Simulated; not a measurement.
# I2Ni4Ge4, r2SCAN: a self-consistent calculation at fixed positions

Program: an electronic-structure code (development build), plane waves with its own PAW datasets. The cell is a known structure type with other elements put in, at an estimated volume. It was generated, and needn't be a real material.

## Input

Lengths are in Å, energies in eV and positions fractional. Keys for the starting density, mixing and convergence are left out.

```yaml
crystal:
  lattice:
    - [4.958634, 3.100255, 0.0]
    - [4.958634, -3.100255, 0.0]
    - [-0.068093, -3.100255, -6.513585]
  atoms:
    - { symbol: I, position: [0.838, 0.912, 0.75] }
    - { symbol: I, position: [0.162, 0.088, 0.25] }
    - { symbol: Ni, position: [0.544, 0.513, 0.801] }
    - { symbol: Ni, position: [0.186, 0.257, 0.699] }
    - { symbol: Ni, position: [0.456, 0.487, 0.199] }
    - { symbol: Ni, position: [0.814, 0.743, 0.301] }
    - { symbol: Ge, position: [0.475, 0.845, 0.978] }
    - { symbol: Ge, position: [0.677, 0.503, 0.522] }
    - { symbol: Ge, position: [0.525, 0.155, 0.022] }
    - { symbol: Ge, position: [0.323, 0.497, 0.478] }
kpoints:
  mp_grid: { grid: [4, 4, 3], shift: [0.0, 0.0, 0.0] }
magnetization:
  spin_polarized: false
scf:
  occupations: { method: tetrahedron }
  lower_state_search: "off"
hamiltonian:
  pseudopotentials: { kind: paw }
  xc: r2scan
basis:
  ecutwfc: 500
```

## Result

- Free energy: -55642.2790 eV per cell, -5564.2279 eV per atom (its zero depends on the PAW datasets)
- Valence electrons: 162
- k-points at the start of the run: 26
- Spin: not polarised

Electrons near each atom are the smooth valence density's integral over a sphere (radii in Å: I 1.40, Ni 1.38, Ge 1.40). The spheres may overlap, only waves up to 11 Å⁻¹ are summed, and the values aren't ionic charges.

| Atom | Electrons |
|---|---|
| I 1 | 15.02 |
| I 2 | 15.02 |
| Ni 3 | 17.61 |
| Ni 4 | 17.61 |
| Ni 5 | 17.61 |
| Ni 6 | 17.61 |
| Ge 7 | 13.48 |
| Ge 8 | 13.48 |
| Ge 9 | 13.48 |
| Ge 10 | 13.48 |

Long-wave Fourier components of the smooth valence density, as its integral over the cell times exp(-iG·r), in electrons:

| h k l | d, Å | Re | Im |
|---|---|---|---|
| 1 0 -1 | 4.885 | -20.6 | 0.00 |
| 0 1 0 | 4.885 | -20.6 | 0.00 |
| 0 1 1 | 4.866 | 37.9 | 0.00 |
| 1 0 0 | 4.866 | -37.9 | 0.00 |
| 1 1 -1 | 3.965 | -1.77 | 0.00 |
| 1 1 1 | 3.926 | 0.45 | 0.00 |
| 1 0 -2 | 3.357 | -12.2 | 0.00 |
| 0 1 -1 | 3.357 | 12.2 | 0.00 |
| 1 0 1 | 3.339 | -26.3 | 0.00 |
| 0 1 2 | 3.339 | -26.3 | 0.00 |
| 0 0 2 | 3.257 | -28.2 | 0.00 |
| 1 -1 -1 | 3.100 | -6.50 | 0.00 |
| 2 1 -1 | 2.852 | 40.7 | 0.00 |
| 1 2 0 | 2.852 | -40.7 | 0.00 |

This state isn't known to be the ground state.
